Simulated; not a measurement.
# Li2Br4Rb2, r2SCAN: a self-consistent calculation at fixed positions

Program: an electronic-structure code (development build), plane waves with its own PAW datasets. The cell is strained, with displaced atoms. It was generated, and needn't be a real material.

## Input

Lengths are in Å, energies in eV and positions fractional. Keys for the starting density, mixing and convergence are left out.

```yaml
crystal:
  lattice:
    - [0.01993, 4.451337, 0.019345]
    - [7.442432, -2.191143, -0.115174]
    - [0.106813, -0.033929, -7.904494]
  atoms:
    - { symbol: Li, position: [0.07785, 0.197983, 0.256738] }
    - { symbol: Li, position: [0.889346, 0.805192, 0.750153] }
    - { symbol: Br, position: [0.968466, 0.004968, 0.990071] }
    - { symbol: Br, position: [0.981519, 0.99588, 0.520266] }
    - { symbol: Br, position: [0.283772, 0.613933, 0.749124] }
    - { symbol: Br, position: [0.690331, 0.377445, 0.250244] }
    - { symbol: Rb, position: [0.603258, 0.242607, 0.730447] }
    - { symbol: Rb, position: [0.390193, 0.745408, 0.261005] }
kpoints:
  mp_grid: { grid: [4, 3, 3], shift: [0.0, 0.5, 0.5] }
magnetization:
  spin_polarized: false
scf:
  occupations: { method: fermi_dirac }
  lower_state_search: "off"
hamiltonian:
  pseudopotentials: { kind: paw }
  xc: r2scan
basis:
  ecutwfc: 500
```

## Result

- Free energy: -18152.4407 eV per cell, -2269.0551 eV per atom (its zero depends on the PAW datasets)
- Energy extrapolated to zero smearing: -18152.4407 eV per cell
- Valence electrons: 52
- k-points at the start of the run: 19
- Spin: not polarised

Electrons near each atom are the smooth valence density's integral over a sphere (radii in Å: Li 1.40, Br 1.40, Rb 1.40). The spheres may overlap, only waves up to 11 Å⁻¹ are summed, and the values aren't ionic charges.

| Atom | Electrons |
|---|---|
| Li 1 | 2.64 |
| Li 2 | 2.86 |
| Br 3 | 6.15 |
| Br 4 | 6.19 |
| Br 5 | 6.11 |
| Br 6 | 6.12 |
| Rb 7 | 7.46 |
| Rb 8 | 7.44 |

Long-wave Fourier components of the smooth valence density, as its integral over the cell times exp(-iG·r), in electrons:

| h k l | d, Å | Re | Im |
|---|---|---|---|
| 0 0 1 | 7.902 | -1.57 | 1.21 |
| 0 1 0 | 7.450 | 5.08 | -0.29 |
| 0 1 1 | 5.497 | 1.52 | 1.52 |
| 0 1 -1 | 5.347 | -1.46 | -1.25 |
| 1 0 0 | 4.276 | 0.83 | 1.43 |
| 1 -1 0 | 4.254 | 1.12 | 1.76 |
| 0 0 2 | 3.951 | -15.0 | -1.00 |
| 1 -1 -1 | 3.772 | -2.58 | 0.18 |
| 1 0 -1 | 3.761 | 1.74 | -0.84 |
| 1 0 1 | 3.760 | -0.33 | 1.29 |
| 0 2 0 | 3.725 | -4.82 | -0.71 |
| 1 -1 1 | 3.720 | 3.66 | 1.22 |
| 0 1 2 | 3.531 | 9.93 | -0.46 |
| 0 1 -2 | 3.451 | 12.8 | 0.52 |

This state isn't known to be the ground state.
